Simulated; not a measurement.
# SBi2O2, PBEsol with spin-orbit coupling: a self-consistent calculation at fixed positions

Program: an electronic-structure code (development build), plane waves with its own PAW datasets. The cell is a known structure type with other elements put in, at an estimated volume. It was generated, and needn't be a real material.

## Input

Lengths are in Å, energies in eV and positions fractional. Keys for the starting density, mixing and convergence are left out.

```yaml
crystal:
  lattice:
    - [0.0, 3.85078, 0.0]
    - [3.85078, 0.0, 0.0]
    - [1.92539, 1.92539, -6.043379]
  atoms:
    - { symbol: S, position: [0.0, 0.0, 0.0] }
    - { symbol: Bi, position: [0.353, 0.353, 0.294] }
    - { symbol: Bi, position: [0.647, 0.647, 0.706] }
    - { symbol: O, position: [0.5, 0.0, 0.0] }
    - { symbol: O, position: [0.0, 0.5, 0.0] }
kpoints:
  mp_grid: { grid: [5, 5, 3], shift: [0.5, 0.5, 0.5] }
magnetization:
  noncollinear: true
  spin_orbit: true
scf:
  occupations: { method: fermi_dirac }
hamiltonian:
  pseudopotentials: { kind: paw_fr }
  xc: pbesol
basis:
  ecutwfc: 420
```

## Result

- Free energy: -26567.2959 eV per cell, -5313.4592 eV per atom (its zero depends on the PAW datasets)
- Energy extrapolated to zero smearing: -26567.2687 eV per cell
- Valence electrons: 48
- k-points at the start of the run: 24
- Spin: spinor wavefunctions, with every site's spin moment under 0.01 μB

Electrons near each atom are the smooth valence density's integral over a sphere (radii in Å: S 1.32, Bi 1.40, O 0.95). The spheres may overlap, only waves up to 11 Å⁻¹ are summed, and the values aren't ionic charges.

| Atom | Electrons |
|---|---|
| S 1 | 5.64 |
| Bi 2 | 12.70 |
| Bi 3 | 12.70 |
| O 4 | 5.64 |
| O 5 | 5.64 |

Long-wave Fourier components of the smooth valence density, as the integral over the cell of the density times exp(-iG·r), in electrons:

| h k l | d, Å | Re | Im |
|---|---|---|---|
| 0 0 1 | 6.043 | 9.07 | 0.00 |
| 0 1 0 | 3.669 | -8.06 | 0.00 |
| 0 1 1 | 3.669 | -8.07 | 0.00 |
| 1 0 0 | 3.669 | -8.06 | 0.00 |
| 1 0 1 | 3.669 | -8.07 | 0.00 |
| 0 0 2 | 3.022 | -2.40 | 0.00 |
| 0 1 2 | 2.784 | 15.6 | 0.00 |
| 0 1 -1 | 2.784 | 15.6 | 0.00 |
| 1 0 2 | 2.784 | 15.6 | 0.00 |
| 1 0 -1 | 2.784 | 15.6 | 0.00 |
| 1 1 1 | 2.723 | 8.00 | 0.00 |
| 1 -1 0 | 2.723 | 8.00 | 0.00 |
| 1 1 0 | 2.483 | -9.30 | 0.00 |
| 1 1 2 | 2.483 | -9.30 | 0.00 |

This state isn't known to be the ground state.
